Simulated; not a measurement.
# ReSnCu2S4, PBE: a self-consistent calculation at fixed positions

Program: an electronic-structure code (development build), plane waves with its own PAW datasets. The cell is a crystal's, with a point defect. It was generated, and needn't be a real material.

## Input

Lengths are in Å, energies in eV and positions fractional. Keys for the starting density, mixing and convergence are left out.

```yaml
crystal:
  lattice:
    - [0.01343, 5.400769, -0.027511]
    - [5.569245, 0.01343, 0.012088]
    - [2.779574, 2.733872, -5.371331]
  atoms:
    - { symbol: Re, position: [0.018552, 0.034395, 0.013315] }
    - { symbol: Sn, position: [0.474175, 0.501538, 0.021724] }
    - { symbol: Cu, position: [0.241466, 0.760907, 0.508397] }
    - { symbol: Cu, position: [0.755382, 0.237432, 0.485712] }
    - { symbol: S, position: [0.635389, 0.612436, 0.268337] }
    - { symbol: S, position: [0.360318, 0.864054, 0.746478] }
    - { symbol: S, position: [0.097759, 0.101102, 0.276385] }
    - { symbol: S, position: [0.880088, 0.393541, 0.734123] }
kpoints:
  mp_grid: { grid: [4, 4, 4], shift: [0.5, 0.5, 0.5] }
magnetization:
  spin_polarized: false
scf:
  occupations: { method: fermi_dirac }
  lower_state_search: "off"
hamiltonian:
  pseudopotentials: { kind: paw }
  xc: pbe
basis:
  ecutwfc: 420
```

## Result

- Free energy: -33750.1201 eV per cell, -4218.7650 eV per atom (its zero depends on the PAW datasets)
- Energy extrapolated to zero smearing: -33750.0305 eV per cell
- Valence electrons: 91
- k-points at the start of the run: 32
- Spin: not polarised

Electrons near each atom are the smooth valence density's integral over a sphere (radii in Å: Re 1.40, Sn 1.40, Cu 1.40, S 1.32). The spheres may overlap, only waves up to 11 Å⁻¹ are summed, and the values aren't ionic charges.

| Atom | Electrons |
|---|---|
| Re 1 | 13.68 |
| Sn 2 | 12.42 |
| Cu 3 | 18.78 |
| Cu 4 | 18.75 |
| S 5 | 5.42 |
| S 6 | 5.53 |
| S 7 | 5.85 |
| S 8 | 5.41 |

Long-wave Fourier components of the smooth valence density, as its integral over the cell times exp(-iG·r), in electrons:

| h k l | d, Å | Re | Im |
|---|---|---|---|
| 0 0 1 | 5.363 | -12.9 | -3.14 |
| 0 1 0 | 4.952 | 2.61 | -1.57 |
| 0 1 1 | 4.934 | -4.77 | -2.42 |
| 1 0 1 | 4.843 | 2.14 | -3.03 |
| 1 0 0 | 4.804 | 3.34 | -2.68 |
| 1 1 1 | 3.887 | -12.8 | -4.80 |
| 1 -1 0 | 3.868 | -12.1 | 1.68 |
| 1 1 2 | 3.153 | 45.1 | 7.56 |
| 1 -1 1 | 3.152 | 46.3 | -10.1 |
| 1 1 0 | 3.141 | 47.0 | -12.1 |
| 1 -1 -1 | 3.122 | 45.0 | 14.8 |
| 0 1 -1 | 3.015 | 0.30 | -1.52 |
| 0 1 2 | 3.003 | 6.23 | -0.60 |
| 1 0 2 | 2.995 | -3.28 | -1.81 |

This state isn't known to be the ground state.
